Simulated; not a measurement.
# N4S4Sr2C4, a composed functional: a self-consistent calculation at fixed positions

Program: an electronic-structure code (development build), plane waves with its own PAW datasets. The cell matches entry 1532305 of the Crystallography Open Database, at 1.044 times its volume per atom.

## Input

Lengths are in Å, energies in eV and positions fractional. Keys for the starting density, mixing and convergence are left out.

```yaml
crystal:
  lattice:
    - [4.998367, 3.362169, 0.0]
    - [4.998367, -3.362169, 0.0]
    - [0.187174, 0.0, -8.311765]
  atoms:
    - { symbol: "N", position: [0.7204, 0.1626, 0.4471] }
    - { symbol: "N", position: [0.8374, 0.2796, 0.0529] }
    - { symbol: "N", position: [0.2796, 0.8374, 0.5529] }
    - { symbol: "N", position: [0.1626, 0.7204, 0.9471] }
    - { symbol: S, position: [0.2433, 0.3501, 0.3261] }
    - { symbol: S, position: [0.6499, 0.7567, 0.1739] }
    - { symbol: S, position: [0.7567, 0.6499, 0.6739] }
    - { symbol: S, position: [0.3501, 0.2433, 0.8261] }
    - { symbol: Sr, position: [0.098, 0.902, 0.25] }
    - { symbol: Sr, position: [0.902, 0.098, 0.75] }
    - { symbol: C, position: [0.5198, 0.2412, 0.3972] }
    - { symbol: C, position: [0.7588, 0.4802, 0.1028] }
    - { symbol: C, position: [0.4802, 0.7588, 0.6028] }
    - { symbol: C, position: [0.2412, 0.5198, 0.8972] }
kpoints:
  mp_grid: { grid: [3, 3, 2], shift: [0.5, 0.5, 0.5] }
magnetization:
  spin_polarized: false
scf:
  occupations: { method: gaussian, width: 0.0362 }
  lower_state_search: "off"
hamiltonian:
  pseudopotentials: { kind: paw }
  xc: { exchange: { rpw86: 0.57, slater: 0.43 }, correlation: lyp }
total_charge: 1
basis:
  ecutwfc: 420
```

## Result

- Free energy: -13086.7005 eV per cell, -934.7643 eV per atom (its zero depends on the PAW datasets)
- Energy extrapolated to zero smearing: -13086.6960 eV per cell
- Valence electrons: 79
- k-points at the start of the run: 6
- Spin: not polarised

Electrons near each atom are the smooth valence density's integral over a sphere (radii in Å: N 1.02, S 1.32, Sr 1.40, C 1.06). The spheres may overlap, only waves up to 11 Å⁻¹ are summed, and the values aren't ionic charges.

| Atom | Electrons |
|---|---|
| N 1 | 5.21 |
| N 2 | 5.21 |
| N 3 | 5.21 |
| N 4 | 5.21 |
| S 5 | 5.51 |
| S 6 | 5.51 |
| S 7 | 5.51 |
| S 8 | 5.51 |
| Sr 9 | 7.93 |
| Sr 10 | 7.93 |
| C 11 | 4.67 |
| C 12 | 4.67 |
| C 13 | 4.67 |
| C 14 | 4.67 |

Long-wave Fourier components of the smooth valence density, as its integral over the cell times exp(-iG·r), in electrons:

| h k l | d, Å | Re | Im |
|---|---|---|---|
| 1 0 0 | 5.579 | 3.99 | 0.00 |
| 0 1 0 | 5.579 | 3.99 | 0.00 |
| 1 1 0 | 4.997 | 13.3 | 0.00 |
| 1 0 1 | 4.660 | 8.28 | 0.00 |
| 0 1 1 | 4.660 | -8.28 | 0.00 |
| 1 0 -1 | 4.606 | 8.27 | 0.00 |
| 0 1 -1 | 4.606 | -8.27 | 0.00 |
| 0 0 2 | 4.156 | -5.04 | 0.00 |
| 1 -1 0 | 3.362 | -2.20 | 0.00 |
| 0 1 2 | 3.353 | 6.73 | 0.00 |
| 1 0 2 | 3.353 | 6.73 | 0.00 |
| 0 1 -2 | 3.313 | -18.0 | 0.00 |
| 1 0 -2 | 3.313 | -18.0 | 0.00 |
| 1 1 2 | 3.231 | -16.0 | 0.00 |

This state isn't known to be the ground state.
